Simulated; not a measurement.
# Cu4O4H4C4, r2SCAN: a self-consistent calculation at fixed positions

Program: an electronic-structure code (development build), plane waves with its own PAW datasets. The cell is a known structure type with other elements put in, at an estimated volume. It was generated, and needn't be a real material.

## Input

Lengths are in Å, energies in eV and positions fractional. Keys for the starting density, mixing and convergence are left out.

```yaml
crystal:
  lattice:
    - [4.809665, 0.0, 0.0]
    - [0.0, 5.775927, 0.0]
    - [-2.231884, 0.0, 4.812574]
  atoms:
    - { symbol: Cu, position: [0.25375, 0.11786, 0.96807] }
    - { symbol: Cu, position: [0.24625, 0.61786, 0.03193] }
    - { symbol: Cu, position: [0.74625, 0.88214, 0.03193] }
    - { symbol: Cu, position: [0.75375, 0.38214, 0.96807] }
    - { symbol: O, position: [0.1508, 0.3525, 0.1189] }
    - { symbol: O, position: [0.3492, 0.8525, 0.8811] }
    - { symbol: O, position: [0.8492, 0.6475, 0.8811] }
    - { symbol: O, position: [0.6508, 0.1475, 0.1189] }
    - { symbol: H, position: [0.22393, 0.349412, 0.2932] }
    - { symbol: H, position: [0.27607, 0.849412, 0.7068] }
    - { symbol: H, position: [0.77607, 0.650588, 0.7068] }
    - { symbol: H, position: [0.72393, 0.150588, 0.2932] }
    - { symbol: C, position: [0.3218, 0.409, 0.6886] }
    - { symbol: C, position: [0.1782, 0.909, 0.3114] }
    - { symbol: C, position: [0.6782, 0.591, 0.3114] }
    - { symbol: C, position: [0.8218, 0.091, 0.6886] }
kpoints:
  mp_grid: { grid: [4, 3, 4], shift: [0.0, 0.5, 0.5] }
magnetization:
  spin_polarized: false
scf:
  occupations: { method: gaussian, width: 0.0309 }
  lower_state_search: "off"
hamiltonian:
  pseudopotentials: { kind: paw }
  xc: r2scan
basis:
  ecutwfc: 500
```

## Result

- Free energy: -29837.1894 eV per cell, -1864.8243 eV per atom (its zero depends on the PAW datasets)
- Energy extrapolated to zero smearing: -29837.1879 eV per cell
- Valence electrons: 120
- k-points at the start of the run: 16
- Spin: not polarised

Electrons near each atom are the smooth valence density's integral over a sphere (radii in Å: Cu 1.40, O 0.95, H 0.66, C 1.06). The spheres may overlap, only waves up to 11 Å⁻¹ are summed, and the values aren't ionic charges.

| Atom | Electrons |
|---|---|
| Cu 1 | 20.75 |
| Cu 2 | 20.75 |
| Cu 3 | 20.75 |
| Cu 4 | 20.75 |
| O 5 | 6.31 |
| O 6 | 6.31 |
| O 7 | 6.31 |
| O 8 | 6.31 |
| H 9 | 1.47 |
| H 10 | 1.47 |
| H 11 | 1.47 |
| H 12 | 1.47 |
| C 13 | 3.27 |
| C 14 | 3.27 |
| C 15 | 3.27 |
| C 16 | 3.27 |

Long-wave Fourier components of the smooth valence density, as its integral over the cell times exp(-iG·r), in electrons:

| h k l | d, Å | Re | Im |
|---|---|---|---|
| 0 0 1 | 4.813 | 75.7 | 0.00 |
| 0 1 1 | 3.697 | 1.36 | 0.00 |
| 0 1 -1 | 3.697 | -1.36 | 0.00 |
| 1 1 0 | 3.482 | -4.14 | 0.00 |
| 1 -1 0 | 3.482 | -4.14 | 0.00 |
| 1 1 -1 | 3.418 | -16.6 | 0.00 |
| 1 -1 -1 | 3.418 | -16.6 | 0.00 |
| 0 2 0 | 2.888 | 3.21 | 0.00 |
| 0 2 1 | 2.476 | 0.52 | 0.00 |
| 0 2 -1 | 2.476 | 0.52 | 0.00 |
| 1 1 1 | 2.456 | 3.51 | 0.00 |
| 1 -1 1 | 2.456 | 3.51 | 0.00 |
| 1 2 0 | 2.408 | -32.8 | 0.00 |
| 1 -2 0 | 2.408 | 32.8 | 0.00 |

This state isn't known to be the ground state.
